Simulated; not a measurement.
# BaBrO6C2, r2SCAN: a self-consistent calculation at fixed positions

Program: an electronic-structure code (development build), plane waves with its own PAW datasets. The cell is a known structure type with other elements put in, at an estimated volume. It was generated, and needn't be a real material.

## Input

Lengths are in Å, energies in eV and positions fractional. Keys for the starting density, mixing and convergence are left out.

```yaml
crystal:
  lattice:
    - [2.619011, 4.536258, 0.0]
    - [-2.619011, 4.536258, 0.0]
    - [0.0, -3.024168, 5.86151]
  atoms:
    - { symbol: Ba, position: [0.5, 0.5, 0.5] }
    - { symbol: Br, position: [0.0, 0.0, 0.0] }
    - { symbol: O, position: [0.11149, 0.11149, 0.77337] }
    - { symbol: O, position: [0.55039, 0.11149, 0.77337] }
    - { symbol: O, position: [0.11149, 0.55039, 0.77337] }
    - { symbol: O, position: [0.44961, 0.88851, 0.22663] }
    - { symbol: O, position: [0.88851, 0.88851, 0.22663] }
    - { symbol: O, position: [0.88851, 0.44961, 0.22663] }
    - { symbol: C, position: [0.26081, 0.26081, 0.78243] }
    - { symbol: C, position: [0.73919, 0.73919, 0.21757] }
kpoints:
  mp_grid: { grid: [4, 4, 3], shift: [0.5, 0.5, 0.0] }
magnetization:
  spin_polarized: false
scf:
  occupations: { method: fermi_dirac }
  lower_state_search: "off"
hamiltonian:
  pseudopotentials: { kind: paw }
  xc: r2scan
basis:
  ecutwfc: 500
```

## Result

- Free energy: -12666.3628 eV per cell, -1266.6363 eV per atom (its zero depends on the PAW datasets)
- Energy extrapolated to zero smearing: -12666.3157 eV per cell
- Valence electrons: 61
- k-points at the start of the run: 16
- Spin: not polarised

Electrons near each atom are the smooth valence density's integral over a sphere (radii in Å: Ba 1.40, Br 1.40, O 0.95, C 1.06). The spheres may overlap, only waves up to 11 Å⁻¹ are summed, and the values aren't ionic charges.

| Atom | Electrons |
|---|---|
| Ba 1 | 7.25 |
| Br 2 | 6.14 |
| O 3 | 5.88 |
| O 4 | 5.89 |
| O 5 | 5.89 |
| O 6 | 5.89 |
| O 7 | 5.88 |
| O 8 | 5.89 |
| C 9 | 5.50 |
| C 10 | 5.50 |

Long-wave Fourier components of the smooth valence density, as its integral over the cell times exp(-iG·r), in electrons:

| h k l | d, Å | Re | Im |
|---|---|---|---|
| 0 0 1 | 5.862 | 4.44 | 0.00 |
| 0 1 0 | 4.393 | 4.54 | 0.00 |
| 1 0 0 | 4.393 | 4.54 | 0.00 |
| 1 1 -1 | 4.393 | 4.55 | 0.00 |
| 0 1 -1 | 4.031 | -5.03 | 0.00 |
| 1 0 -1 | 4.031 | -5.03 | 0.00 |
| 1 1 0 | 4.031 | -5.06 | 0.00 |
| 0 1 1 | 3.157 | 20.4 | 0.00 |
| 1 0 1 | 3.157 | 20.4 | 0.00 |
| 1 1 -2 | 3.157 | 20.5 | 0.00 |
| 0 0 2 | 2.931 | -23.2 | 0.00 |
| 0 1 -2 | 2.779 | -8.84 | 0.00 |
| 1 0 -2 | 2.779 | -8.84 | 0.00 |
| 1 1 1 | 2.779 | -8.88 | 0.00 |

This state isn't known to be the ground state.
